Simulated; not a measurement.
# P4Cu4Th2, r2SCAN with spin-orbit coupling: a self-consistent calculation at fixed positions

Program: an electronic-structure code (development build), plane waves with its own PAW datasets. The cell is strained, with displaced atoms. It was generated, and needn't be a real material.

## Input

Lengths are in Å, energies in eV and positions fractional. Keys for the starting density, mixing and convergence are left out.

```yaml
crystal:
  lattice:
    - [6.157937, 3.565125, -0.000807]
    - [-2.063351, 3.583667, 0.002857]
    - [2.04435, 3.577996, 6.599978]
  atoms:
    - { symbol: P, position: [0.038619, 0.361915, 0.264304] }
    - { symbol: P, position: [0.534192, 0.862146, 0.269496] }
    - { symbol: P, position: [0.460016, 0.131907, 0.732435] }
    - { symbol: P, position: [0.961111, 0.645106, 0.734669] }
    - { symbol: Cu, position: [0.341832, 0.674104, 0.638872] }
    - { symbol: Cu, position: [0.847089, 0.184993, 0.628975] }
    - { symbol: Cu, position: [0.151105, 0.821177, 0.366481] }
    - { symbol: Cu, position: [0.641771, 0.310885, 0.368313] }
    - { symbol: Th, position: [0.008056, 0.009605, 0.987686] }
    - { symbol: Th, position: [0.504418, 0.497781, 0.002668] }
kpoints:
  mp_grid: { grid: [3, 5, 3], shift: [0.5, 0.0, 0.5] }
magnetization:
  noncollinear: true
  spin_orbit: true
scf:
  occupations: { method: fermi_dirac, width: 0.0101 }
hamiltonian:
  pseudopotentials: { kind: paw_fr }
  xc: r2scan
basis:
  ecutwfc: 500
```

## Result

- Free energy: -55988.9496 eV per cell, -5598.8950 eV per atom (its zero depends on the PAW datasets)
- Energy extrapolated to zero smearing: -55988.9496 eV per cell
- Valence electrons: 120
- k-points at the start of the run: 23
- Spin: spinor wavefunctions, with every site's spin moment under 0.01 μB

Electrons near each atom are the smooth valence density's integral over a sphere (radii in Å: P 1.39, Cu 1.40, Th 1.40). The spheres may overlap, only waves up to 11 Å⁻¹ are summed, and the values aren't ionic charges.

| Atom | Electrons |
|---|---|
| P 1 | 4.72 |
| P 2 | 4.75 |
| P 3 | 4.76 |
| P 4 | 4.78 |
| Cu 5 | 18.60 |
| Cu 6 | 18.55 |
| Cu 7 | 18.57 |
| Cu 8 | 18.57 |
| Th 9 | 8.48 |
| Th 10 | 8.46 |

Long-wave Fourier components of the smooth valence density, as its integral over the cell times exp(-iG·r), in electrons:

| h k l | d, Å | Re | Im |
|---|---|---|---|
| 0 0 1 | 6.599 | -31.2 | 0.73 |
| 1 0 0 | 6.264 | -0.36 | -1.31 |
| 1 0 1 | 6.263 | 0.25 | 0.97 |
| 0 1 1 | 3.948 | -0.97 | -0.13 |
| 0 1 0 | 3.945 | 0.13 | -1.19 |
| 1 0 -1 | 3.742 | -0.23 | -1.27 |
| 1 0 2 | 3.741 | 1.23 | 1.63 |
| 1 1 1 | 3.579 | -26.8 | -1.57 |
| 1 -1 0 | 3.572 | -25.2 | -0.68 |
| 2 0 1 | 3.558 | -25.7 | -2.27 |
| 0 0 2 | 3.300 | -5.94 | 0.71 |
| 1 1 2 | 3.147 | -1.95 | -0.62 |
| 1 1 0 | 3.145 | 59.9 | 1.90 |
| 1 -1 -1 | 3.143 | 59.5 | 0.62 |

This state isn't known to be the ground state.
